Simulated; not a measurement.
# La6I6Ru2, r2SCAN: a self-consistent calculation at fixed positions

Program: an electronic-structure code (development build), plane waves with its own PAW datasets. The cell is strained, with displaced atoms. It was generated, and needn't be a real material.

## Input

Lengths are in Å, energies in eV and positions fractional. Keys for the starting density, mixing and convergence are left out.

```yaml
crystal:
  lattice:
    - [9.93627355, -0.05749873, -0.10796412]
    - [-0.02675171, 4.48931922, 0.0179535]
    - [-0.93692738, 0.05610655, 12.63358422]
  atoms:
    - { symbol: La, position: [0.0894257, 0.22995804, 0.88799889] }
    - { symbol: La, position: [0.90160006, 0.75897626, 0.10432218] }
    - { symbol: La, position: [0.12220203, 0.25134881, 0.32953473] }
    - { symbol: La, position: [0.87918339, 0.7688433, 0.67320711] }
    - { symbol: La, position: [0.31962738, 0.74673565, 0.12750964] }
    - { symbol: La, position: [0.67697844, 0.24989486, 0.87572133] }
    - { symbol: I, position: [0.38856568, 0.74217755, 0.87106233] }
    - { symbol: I, position: [0.61853591, 0.25651589, 0.14140197] }
    - { symbol: I, position: [0.37607094, 0.74726566, 0.38357802] }
    - { symbol: I, position: [0.63326375, 0.25854697, 0.6144067] }
    - { symbol: I, position: [0.13842878, 0.22604047, 0.62123641] }
    - { symbol: I, position: [0.86628534, 0.74926544, 0.39077665] }
    - { symbol: Ru, position: [0.10642299, 0.24948086, 0.13065056] }
    - { symbol: Ru, position: [0.88646097, 0.74600936, 0.87757157] }
kpoints:
  mp_grid: { grid: [2, 4, 2], shift: [0.0, 0.0, 0.5] }
magnetization:
  spin_polarized: false
scf:
  occupations: { method: fermi_dirac }
  lower_state_search: "off"
hamiltonian:
  pseudopotentials: { kind: paw }
  xc: r2scan
basis:
  ecutwfc: 500
```

## Result

- Free energy: -94555.2280 eV per cell, -6753.9449 eV per atom (its zero depends on the PAW datasets)
- Energy extrapolated to zero smearing: -94555.1256 eV per cell
- Valence electrons: 200
- k-points at the start of the run: 8
- Spin: not polarised

Electrons near each atom are the smooth valence density's integral over a sphere (radii in Å: La 1.40, I 1.40, Ru 1.40). The spheres may overlap, only waves up to 11 Å⁻¹ are summed, and the values aren't ionic charges.

| Atom | Electrons |
|---|---|
| La 1 | 8.18 |
| La 2 | 8.20 |
| La 3 | 8.32 |
| La 4 | 8.28 |
| La 5 | 8.12 |
| La 6 | 8.13 |
| I 7 | 15.12 |
| I 8 | 15.12 |
| I 9 | 15.13 |
| I 10 | 15.13 |
| I 11 | 15.12 |
| I 12 | 15.11 |
| Ru 13 | 15.29 |
| Ru 14 | 15.30 |

Long-wave Fourier components of the smooth valence density, as its integral over the cell times exp(-iG·r), in electrons:

| h k l | d, Å | Re | Im |
|---|---|---|---|
| 0 0 1 | 12.622 | 15.0 | -0.32 |
| 1 0 0 | 9.901 | 20.4 | 1.74 |
| 1 0 -1 | 8.132 | 15.8 | -0.74 |
| 1 0 1 | 7.488 | -12.1 | 1.10 |
| 0 0 2 | 6.311 | -3.09 | 0.46 |
| 1 0 -2 | 5.539 | -4.52 | 3.14 |
| 1 0 2 | 5.129 | 1.93 | 0.72 |
| 2 0 0 | 4.950 | 0.48 | 0.39 |
| 2 0 -1 | 4.747 | 6.72 | 1.82 |
| 0 1 0 | 4.489 | 1.33 | 0.16 |
| 2 0 1 | 4.481 | 7.31 | 0.02 |
| 0 1 1 | 4.240 | 1.19 | 2.67 |
| 0 1 -1 | 4.219 | -3.48 | -1.05 |
| 0 0 3 | 4.207 | -12.4 | 2.11 |

This state isn't known to be the ground state.
